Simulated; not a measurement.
# La3Ni2N3B2, r2SCAN: a self-consistent calculation at fixed positions

Program: an electronic-structure code (development build), plane waves with its own PAW datasets. The cell is strained, with displaced atoms. It was generated, and needn't be a real material.

## Input

Lengths are in Å, energies in eV and positions fractional. Keys for the starting density, mixing and convergence are left out.

```yaml
crystal:
  lattice:
    - [0.0063, 3.68641, -0.000118]
    - [3.685611, 0.0063, 0.004688]
    - [1.833033, 1.84668, -10.128535]
  atoms:
    - { symbol: La, position: [0.405089, 0.364602, 0.256737] }
    - { symbol: La, position: [0.644506, 0.622839, 0.731057] }
    - { symbol: Ni, position: [0.212047, 0.75907, 0.507908] }
    - { symbol: Ni, position: [0.725571, 0.254128, 0.505699] }
    - { symbol: "N", position: [0.099005, 0.156811, 0.741834] }
    - { symbol: "N", position: [0.836957, 0.844395, 0.248585] }
    - { symbol: La, position: [0.999591, 0.973952, 0.001011] }
    - { symbol: "N", position: [0.493444, 0.489051, 0.006827] }
    - { symbol: B, position: [0.164158, 0.169229, 0.620595] }
    - { symbol: B, position: [0.805493, 0.811519, 0.38413] }
kpoints:
  mp_grid: { grid: [5, 5, 2], shift: [0.0, 0.0, 0.5] }
magnetization:
  spin_polarized: false
scf:
  occupations: { method: fermi_dirac }
  lower_state_search: "off"
hamiltonian:
  pseudopotentials: { kind: paw }
  xc: r2scan
basis:
  ecutwfc: 500
```

## Result

- Free energy: -31962.1534 eV per cell, -3196.2153 eV per atom (its zero depends on the PAW datasets)
- Energy extrapolated to zero smearing: -31962.0806 eV per cell
- Valence electrons: 90
- k-points at the start of the run: 25
- Spin: not polarised

Electrons near each atom are the smooth valence density's integral over a sphere (radii in Å: La 1.40, Ni 1.38, N 1.02, B 1.15). The spheres may overlap, only waves up to 11 Å⁻¹ are summed, and the values aren't ionic charges.

| Atom | Electrons |
|---|---|
| La 1 | 8.39 |
| La 2 | 8.38 |
| Ni 3 | 18.06 |
| Ni 4 | 18.02 |
| N 5 | 5.35 |
| N 6 | 5.20 |
| La 7 | 8.32 |
| N 8 | 4.78 |
| B 9 | 4.22 |
| B 10 | 3.59 |

Long-wave Fourier components of the smooth valence density, as its integral over the cell times exp(-iG·r), in electrons:

| h k l | d, Å | Re | Im |
|---|---|---|---|
| 0 0 1 | 10.131 | -26.1 | 1.21 |
| 0 0 2 | 5.065 | 21.3 | -4.96 |
| 0 1 0 | 3.628 | 0.25 | 0.34 |
| 1 0 1 | 3.627 | 0.20 | 2.05 |
| 1 0 0 | 3.627 | 1.60 | 2.53 |
| 0 1 1 | 3.624 | 0.94 | 0.47 |
| 0 0 3 | 3.377 | -15.1 | 3.33 |
| 0 1 -1 | 3.239 | -1.43 | 0.34 |
| 1 0 2 | 3.236 | 1.51 | -1.92 |
| 1 0 -1 | 3.236 | -2.17 | -3.18 |
| 0 1 2 | 3.232 | 1.88 | 1.15 |
| 0 1 -2 | 2.730 | 2.71 | 0.44 |
| 1 0 3 | 2.727 | 0.82 | -1.19 |
| 1 0 -2 | 2.727 | 3.54 | -1.19 |

This state isn't known to be the ground state.
